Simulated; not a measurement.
# PbK2Br6, BLYP: a self-consistent calculation at fixed positions

Program: an electronic-structure code (development build), plane waves with its own PAW datasets. The cell is a known structure type with other elements put in, then strained and with its atoms displaced. It was generated, and needn't be a real material.

## Input

Lengths are in Å, energies in eV and positions fractional. Keys for the starting density, mixing and convergence are left out.

```yaml
crystal:
  lattice:
    - [0.071528, 5.205288, 5.261317]
    - [5.279905, -0.045627, 5.378473]
    - [5.118157, 5.160696, 0.116121]
  atoms:
    - { symbol: Pb, position: [0.99511, 0.007006, 0.99366] }
    - { symbol: K, position: [0.270961, 0.250236, 0.236867] }
    - { symbol: K, position: [0.756669, 0.7735, 0.72445] }
    - { symbol: Br, position: [0.801852, 0.245319, 0.190436] }
    - { symbol: Br, position: [0.241898, 0.771972, 0.250478] }
    - { symbol: Br, position: [0.223053, 0.772919, 0.757516] }
    - { symbol: Br, position: [0.744589, 0.253658, 0.788399] }
    - { symbol: Br, position: [0.249291, 0.237509, 0.752538] }
    - { symbol: Br, position: [0.785723, 0.747758, 0.229227] }
kpoints:
  mp_grid: { grid: [3, 3, 3], shift: [0.0, 0.5, 0.0] }
magnetization:
  spin_polarized: false
scf:
  occupations: { method: gaussian, width: 0.123 }
  lower_state_search: "off"
hamiltonian:
  pseudopotentials: { kind: paw }
  xc: blyp
basis:
  ecutwfc: 420
```

## Result

- Free energy: -31795.6809 eV per cell, -3532.8534 eV per atom (its zero depends on the PAW datasets)
- Energy extrapolated to zero smearing: -31795.6809 eV per cell
- Valence electrons: 74
- k-points at the start of the run: 14
- Spin: not polarised

Electrons near each atom are the smooth valence density's integral over a sphere (radii in Å: Pb 1.40, K 1.40, Br 1.40). The spheres may overlap, only waves up to 11 Å⁻¹ are summed, and the values aren't ionic charges.

| Atom | Electrons |
|---|---|
| Pb 1 | 12.57 |
| K 2 | 7.79 |
| K 3 | 7.78 |
| Br 4 | 6.35 |
| Br 5 | 6.14 |
| Br 6 | 6.20 |
| Br 7 | 6.26 |
| Br 8 | 6.18 |
| Br 9 | 6.20 |

Long-wave Fourier components of the smooth valence density, as its integral over the cell times exp(-iG·r), in electrons:

| h k l | d, Å | Re | Im |
|---|---|---|---|
| 0 1 0 | 6.140 | 14.7 | -0.66 |
| 1 1 1 | 6.068 | 13.9 | 0.11 |
| 1 0 0 | 5.959 | 14.9 | -0.03 |
| 0 0 1 | 5.891 | 15.3 | 0.64 |
| 1 1 0 | 5.258 | 7.42 | 1.00 |
| 1 0 1 | 5.205 | 7.36 | 1.45 |
| 0 1 1 | 5.159 | 7.64 | -2.78 |
| 1 2 1 | 3.768 | 12.5 | -3.50 |
| 2 1 1 | 3.700 | 12.6 | 0.47 |
| 0 1 -1 | 3.698 | 12.2 | -4.97 |
| 1 -1 0 | 3.696 | 13.0 | -1.54 |
| 1 1 2 | 3.633 | 13.4 | 2.65 |
| 1 0 -1 | 3.603 | 13.5 | 1.64 |
| 1 2 0 | 3.207 | 5.95 | -0.23 |

This state isn't known to be the ground state.
